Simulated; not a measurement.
# Sn4Pd4, PBE with spin-orbit coupling: a self-consistent calculation at fixed positions

Program: an electronic-structure code (development build), plane waves with its own PAW datasets. The cell is a known structure type with other elements put in, at an estimated volume. It was generated, and needn't be a real material.

## Input

Lengths are in Å, energies in eV and positions fractional. Keys for the starting density, mixing and convergence are left out.

```yaml
crystal:
  lattice:
    - [6.162111, 0.0, 0.0]
    - [0.0, 3.709842, 0.0]
    - [0.0, 0.0, 6.670469]
  atoms:
    - { symbol: Sn, position: [0.19, 0.25, 0.575] }
    - { symbol: Sn, position: [0.31, 0.75, 0.075] }
    - { symbol: Sn, position: [0.69, 0.25, 0.925] }
    - { symbol: Sn, position: [0.81, 0.75, 0.425] }
    - { symbol: Pd, position: [0.005, 0.25, 0.188] }
    - { symbol: Pd, position: [0.495, 0.75, 0.688] }
    - { symbol: Pd, position: [0.505, 0.25, 0.312] }
    - { symbol: Pd, position: [0.995, 0.75, 0.812] }
kpoints:
  mp_grid: { grid: [3, 5, 3], shift: [0.0, 0.5, 0.0] }
magnetization:
  noncollinear: true
  spin_orbit: true
scf:
  occupations: { method: fermi_dirac, width: 0.0113 }
hamiltonian:
  pseudopotentials: { kind: paw_fr }
  xc: pbe
basis:
  ecutwfc: 420
```

## Result

- Free energy: -52008.9243 eV per cell, -6501.1155 eV per atom (its zero depends on the PAW datasets)
- Energy extrapolated to zero smearing: -52008.9231 eV per cell
- Valence electrons: 128
- k-points at the start of the run: 12
- Spin: spinor wavefunctions, with every site's spin moment under 0.01 μB

Electrons near each atom are the smooth valence density's integral over a sphere (radii in Å: Sn 1.40, Pd 1.40). The spheres may overlap, only waves up to 11 Å⁻¹ are summed, and the values aren't ionic charges.

| Atom | Electrons |
|---|---|
| Sn 1 | 12.37 |
| Sn 2 | 12.37 |
| Sn 3 | 12.37 |
| Sn 4 | 12.37 |
| Pd 5 | 17.40 |
| Pd 6 | 17.40 |
| Pd 7 | 17.40 |
| Pd 8 | 17.40 |

Long-wave Fourier components of the smooth valence density, as its integral over the cell times exp(-iG·r), in electrons:

| h k l | d, Å | Re | Im |
|---|---|---|---|
| 1 0 1 | 4.526 | 8.38 | 0.00 |
| 1 0 -1 | 4.526 | 8.38 | 0.00 |
| 0 0 2 | 3.335 | -15.1 | 0.00 |
| 0 1 1 | 3.242 | -29.9 | 0.00 |
| 0 1 -1 | 3.242 | 29.9 | 0.00 |
| 2 0 0 | 3.081 | 23.3 | 0.00 |
| 1 0 2 | 2.933 | -24.9 | 0.00 |
| 1 0 -2 | 2.933 | 24.9 | 0.00 |
| 1 1 1 | 2.869 | 25.4 | 0.00 |
| 1 1 -1 | 2.869 | 25.4 | 0.00 |
| 1 -1 1 | 2.869 | -25.4 | 0.00 |
| 1 -1 -1 | 2.869 | -25.4 | 0.00 |
| 2 0 1 | 2.797 | 6.98 | 0.00 |
| 2 0 -1 | 2.797 | -6.98 | 0.00 |

This state isn't known to be the ground state.
